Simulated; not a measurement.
# BaHo2RuO5, PBE: a self-consistent calculation at fixed positions

Program: an electronic-structure code (development build), plane waves with its own PAW datasets. The cell is a known structure type with other elements put in, at an estimated volume. It was generated, and needn't be a real material.

## Input

Lengths are in Å, energies in eV and positions fractional. Keys for the starting density, mixing and convergence are left out.

```yaml
crystal:
  lattice:
    - [0.0, 5.80015758, 0.0]
    - [3.79193013, 0.0, 0.0]
    - [1.89596556, 2.90007929, -5.71398438]
  atoms:
    - { symbol: Ba, position: [0.0, 0.0, 0.0] }
    - { symbol: Ho, position: [0.7032, 0.2032, 0.5936], spin: 4.0 }
    - { symbol: Ho, position: [0.2968, 0.7968, 0.4064], spin: -4.0 }
    - { symbol: Ru, position: [0.5, 0.5, 0.0], spin: 2.0 }
    - { symbol: O, position: [0.112, 0.352, 0.296] }
    - { symbol: O, position: [0.592, 0.352, 0.296] }
    - { symbol: O, position: [0.888, 0.648, 0.704] }
    - { symbol: O, position: [0.408, 0.648, 0.704] }
    - { symbol: O, position: [0.5, 0.0, 0.0] }
kpoints:
  mp_grid: { grid: [4, 5, 3], shift: [0.0, 0.5, 0.5] }
magnetization:
  spin_polarized: true
scf:
  occupations: { method: fermi_dirac, width: 0.0136 }
hamiltonian:
  pseudopotentials: { kind: paw }
  xc: pbe
basis:
  ecutwfc: 420
```

## Result

- Free energy: -37313.7152 eV per cell, -4145.9684 eV per atom (its zero depends on the PAW datasets)
- Energy extrapolated to zero smearing: -37313.7113 eV per cell
- Valence electrons: 98
- k-points at the start of the run: 31
- Spin: collinear
- Total spin moment of the cell: about 0.0 μB

Electrons near each atom are the smooth valence density's integral over a sphere (radii in Å: Ba 1.40, Ho 1.40, Ru 1.40, O 0.95). The spheres may overlap, only waves up to 11 Å⁻¹ are summed, and the values aren't ionic charges. The spin moments are the program's own, from other spheres that don't overlap.

| Atom | Electrons | Spin moment, μB |
|---|---|---|
| Ba 1 | 7.39 | 0.00 |
| Ho 2 | 19.05 | 3.63 |
| Ho 3 | 19.05 | -3.63 |
| Ru 4 | 15.70 | 0.00 |
| O 5 | 5.66 | 0.00 |
| O 6 | 5.66 | 0.00 |
| O 7 | 5.66 | 0.00 |
| O 8 | 5.66 | 0.00 |
| O 9 | 5.88 | 0.00 |

Long-wave Fourier components of the smooth valence density, as its integral over the cell times exp(-iG·r), in electrons:

| h k l | d, Å | Re | Im |
|---|---|---|---|
| 0 0 1 | 5.714 | -10.1 | 0.00 |
| 1 0 0 | 5.172 | -23.1 | 0.00 |
| 1 0 1 | 5.172 | -23.1 | 0.00 |
| 0 1 0 | 3.599 | -4.75 | 0.00 |
| 0 1 1 | 3.599 | -4.75 | 0.00 |
| 1 0 -1 | 3.184 | 12.0 | 0.00 |
| 1 0 2 | 3.184 | 12.0 | 0.00 |
| 1 1 1 | 3.174 | -17.8 | 0.00 |
| 1 -1 0 | 3.174 | -17.8 | 0.00 |
| 2 0 1 | 2.900 | 25.7 | 0.00 |
| 0 0 2 | 2.857 | 12.1 | 0.00 |
| 1 1 0 | 2.775 | 28.6 | 0.00 |
| 1 1 2 | 2.775 | 28.6 | 0.00 |
| 1 -1 1 | 2.775 | 28.6 | 0.00 |

This state isn't known to be the ground state. An open f shell has many self-consistent states, and a run often ends in a higher one.
